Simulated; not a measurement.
# ICa2NSmS2Rb, a composed functional: a self-consistent calculation at fixed positions

Program: an electronic-structure code (development build), plane waves with its own PAW datasets. The cell is a stack of two films. It was generated, and needn't be a real material.

## Input

Lengths are in Å, energies in eV and positions fractional. Keys for the starting density, mixing and convergence are left out.

```yaml
crystal:
  lattice:
    - [3.963816, -0.055946, -0.02298]
    - [-2.088237, 7.619535, -0.161636]
    - [-0.042613, -0.168917, 7.370623]
  atoms:
    - { symbol: I, position: [0.271496, 0.376814, 0.377567] }
    - { symbol: Ca, position: [0.110928, 0.092144, 0.044757] }
    - { symbol: Ca, position: [0.937395, 0.714688, 0.283042] }
    - { symbol: "N", position: [0.525919, 0.907479, 0.162603] }
    - { symbol: Sm, position: [0.049785, 0.524617, 0.755381] }
    - { symbol: S, position: [0.630534, 0.741565, 0.62724] }
    - { symbol: S, position: [0.42966, 0.313466, 0.900541] }
    - { symbol: Rb, position: [0.284912, 0.059877, 0.502776] }
kpoints:
  mp_grid: { grid: [5, 3, 3], shift: [0.0, 0.0, 0.5] }
magnetization:
  spin_polarized: true
scf:
  occupations: { method: fermi_dirac }
hamiltonian:
  pseudopotentials: { kind: paw }
  xc: { exchange: { rpbe: 0.66, slater: 0.34 }, correlation: pbe }
basis:
  ecutwfc: 420
```

## Result

- Free energy: -24585.4713 eV per cell, -3073.1839 eV per atom (its zero depends on the PAW datasets)
- Energy extrapolated to zero smearing: -24585.3150 eV per cell
- Valence electrons: 79
- k-points at the start of the run: 23
- Spin: collinear
- Total spin moment of the cell: about -5.0 μB

Electrons near each atom are the smooth valence density's integral over a sphere (radii in Å: I 1.40, Ca 1.40, N 1.02, Sm 1.40, S 1.32, Rb 1.40). The spheres may overlap, only waves up to 11 Å⁻¹ are summed, and the values aren't ionic charges. The spin moments are the program's own, from other spheres that don't overlap.

| Atom | Electrons | Spin moment, μB |
|---|---|---|
| I 1 | 15.24 | 0.01 |
| Ca 2 | 8.76 | 0.00 |
| Ca 3 | 8.40 | -0.01 |
| N 4 | 4.47 | 0.45 |
| Sm 5 | 13.74 | -5.44 |
| S 6 | 5.34 | 0.08 |
| S 7 | 5.53 | 0.04 |
| Rb 8 | 7.59 | 0.01 |

Long-wave Fourier components of the smooth valence density, as its integral over the cell times exp(-iG·r), in electrons:

| h k l | d, Å | Re | Im |
|---|---|---|---|
| 0 1 0 | 7.583 | -10.7 | -4.60 |
| 0 0 1 | 7.364 | -8.47 | -4.73 |
| 0 1 -1 | 5.409 | 9.27 | 8.45 |
| 0 1 1 | 5.166 | 6.91 | -11.8 |
| 1 -1 0 | 3.861 | 10.6 | -0.76 |
| 1 0 0 | 3.807 | 8.28 | -20.5 |
| 0 2 0 | 3.792 | 6.10 | 2.47 |
| 0 0 2 | 3.682 | -6.06 | 7.66 |
| 0 2 -1 | 3.436 | -7.29 | -14.7 |
| 1 -1 -1 | 3.420 | -2.22 | 11.4 |
| 1 -1 1 | 3.419 | -3.70 | -14.3 |
| 1 0 -1 | 3.415 | 6.74 | 2.57 |
| 0 1 -2 | 3.374 | 6.08 | 2.17 |
| 1 0 1 | 3.350 | -0.84 | 8.97 |

This state isn't known to be the ground state. An open f shell has many self-consistent states, and a run often ends in a higher one.
